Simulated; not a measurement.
# Ge2Cl6Ag2, r2SCAN: a self-consistent calculation at fixed positions

Program: an electronic-structure code (development build), plane waves with its own PAW datasets. The cell is a known structure type with other elements put in, at an estimated volume. It was generated, and needn't be a real material.

## Input

Lengths are in Å, energies in eV and positions fractional. Keys for the starting density, mixing and convergence are left out.

```yaml
crystal:
  lattice:
    - [7.500204, 0.0, 0.0]
    - [0.0, 6.517141, 0.0]
    - [-1.532105, 0.0, 5.225853]
  atoms:
    - { symbol: Ge, position: [0.1205, 0.25, 0.0738] }
    - { symbol: Ge, position: [0.8795, 0.75, 0.9262] }
    - { symbol: Cl, position: [0.1256, 0.25, 0.6761] }
    - { symbol: Cl, position: [0.8744, 0.75, 0.3239] }
    - { symbol: Cl, position: [0.3233, 0.0062, 0.1878] }
    - { symbol: Cl, position: [0.6767, 0.5062, 0.8122] }
    - { symbol: Cl, position: [0.6767, 0.9938, 0.8122] }
    - { symbol: Cl, position: [0.3233, 0.4938, 0.1878] }
    - { symbol: Ag, position: [0.7057, 0.25, 0.3257] }
    - { symbol: Ag, position: [0.2943, 0.75, 0.6743] }
kpoints:
  mp_grid: { grid: [3, 3, 4], shift: [0.0, 0.0, 0.0] }
magnetization:
  spin_polarized: false
scf:
  occupations: { method: fermi_dirac }
  lower_state_search: "off"
hamiltonian:
  pseudopotentials: { kind: paw }
  xc: r2scan
basis:
  ecutwfc: 500
```

## Result

- Free energy: -30320.7342 eV per cell, -3032.0734 eV per atom (its zero depends on the PAW datasets)
- Energy extrapolated to zero smearing: -30320.7342 eV per cell
- Valence electrons: 108
- k-points at the start of the run: 14
- Spin: not polarised

Electrons near each atom are the smooth valence density's integral over a sphere (radii in Å: Ge 1.40, Cl 1.28, Ag 1.40). The spheres may overlap, only waves up to 11 Å⁻¹ are summed, and the values aren't ionic charges.

| Atom | Electrons |
|---|---|
| Ge 1 | 13.24 |
| Ge 2 | 13.24 |
| Cl 3 | 6.28 |
| Cl 4 | 6.28 |
| Cl 5 | 6.28 |
| Cl 6 | 6.28 |
| Cl 7 | 6.28 |
| Cl 8 | 6.28 |
| Ag 9 | 17.66 |
| Ag 10 | 17.66 |

Long-wave Fourier components of the smooth valence density, as its integral over the cell times exp(-iG·r), in electrons:

| h k l | d, Å | Re | Im |
|---|---|---|---|
| 1 0 0 | 7.197 | 6.83 | 0.00 |
| 0 0 1 | 5.226 | 10.0 | 0.00 |
| 1 0 -1 | 4.941 | 3.21 | 0.00 |
| 1 1 0 | 4.831 | 6.20 | 0.00 |
| 1 -1 0 | 4.831 | -6.20 | 0.00 |
| 0 1 1 | 4.077 | -28.6 | 0.00 |
| 0 1 -1 | 4.077 | 28.6 | 0.00 |
| 1 1 -1 | 3.937 | -29.8 | 0.00 |
| 1 -1 -1 | 3.937 | 29.8 | 0.00 |
| 1 0 1 | 3.756 | 20.6 | 0.00 |
| 2 0 0 | 3.599 | -33.1 | 0.00 |
| 2 0 -1 | 3.452 | 10.6 | 0.00 |
| 0 2 0 | 3.259 | -39.0 | 0.00 |
| 1 1 1 | 3.254 | -16.6 | 0.00 |

This state isn't known to be the ground state.
